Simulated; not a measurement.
# Br6Cr2Ce, r2SCAN: a self-consistent calculation at fixed positions

Program: an electronic-structure code (development build), plane waves with its own PAW datasets. The cell is a crystal's, with a point defect. It was generated, and needn't be a real material.

## Input

Lengths are in Å, energies in eV and positions fractional. Keys for the starting density, mixing and convergence are left out.

```yaml
crystal:
  lattice:
    - [3.572423, 6.363992, -0.064737]
    - [-3.760588, 6.47263, -0.030426]
    - [-0.029419, -0.047108, 6.509719]
  atoms:
    - { symbol: Br, position: [0.161849, 0.692818, 0.222791] }
    - { symbol: Br, position: [0.31408, 0.829397, 0.762169] }
    - { symbol: Br, position: [0.128841, 0.191909, 0.249432] }
    - { symbol: Br, position: [0.824693, 0.34866, 0.733754] }
    - { symbol: Br, position: [0.685565, 0.167205, 0.259574] }
    - { symbol: Br, position: [0.857322, 0.81218, 0.745617] }
    - { symbol: Cr, position: [0.987298, 0.024486, 0.996365] }
    - { symbol: Cr, position: [0.018929, 0.016965, 0.495266] }
    - { symbol: Ce, position: [0.658235, 0.665087, 0.261648] }
kpoints:
  mp_grid: { grid: [3, 3, 3], shift: [0.0, 0.0, 0.5] }
magnetization:
  spin_polarized: false
scf:
  occupations: { method: fermi_dirac }
  lower_state_search: standard
hamiltonian:
  pseudopotentials: { kind: paw }
  xc: r2scan
basis:
  ecutwfc: 500
```

## Result

- Free energy: -30116.3027 eV per cell, -3346.2559 eV per atom (its zero depends on the PAW datasets)
- Energy extrapolated to zero smearing: -30115.9246 eV per cell
- Valence electrons: 82
- k-points at the start of the run: 14
- Spin: not polarised

Electrons near each atom are the smooth valence density's integral over a sphere (radii in Å: Br 1.40, Cr 1.40, Ce 1.40). The spheres may overlap, only waves up to 11 Å⁻¹ are summed, and the values aren't ionic charges.

| Atom | Electrons |
|---|---|
| Br 1 | 6.10 |
| Br 2 | 6.14 |
| Br 3 | 6.16 |
| Br 4 | 6.10 |
| Br 5 | 6.13 |
| Br 6 | 6.07 |
| Cr 7 | 13.04 |
| Cr 8 | 13.06 |
| Ce 9 | 9.12 |

Long-wave Fourier components of the smooth valence density, as its integral over the cell times exp(-iG·r), in electrons:

| h k l | d, Å | Re | Im |
|---|---|---|---|
| 0 0 1 | 6.509 | -0.34 | -8.87 |
| 0 1 0 | 6.448 | 24.8 | 5.18 |
| 1 1 0 | 6.416 | 28.8 | -12.3 |
| 1 0 0 | 6.285 | 28.7 | 7.50 |
| 1 1 -1 | 4.604 | 0.52 | 0.47 |
| 0 1 1 | 4.583 | -2.48 | 3.13 |
| 0 1 -1 | 4.579 | 2.89 | -1.94 |
| 1 0 -1 | 4.557 | 1.10 | -3.25 |
| 1 1 1 | 4.536 | 1.24 | 4.79 |
| 1 0 1 | 4.487 | -0.20 | 3.13 |
| 1 2 0 | 3.743 | 18.5 | -3.65 |
| 1 -1 0 | 3.665 | 18.4 | 1.69 |
| 2 1 0 | 3.648 | 18.8 | -3.85 |
| 1 2 -1 | 3.256 | -0.73 | 6.72 |

This state isn't known to be the ground state.
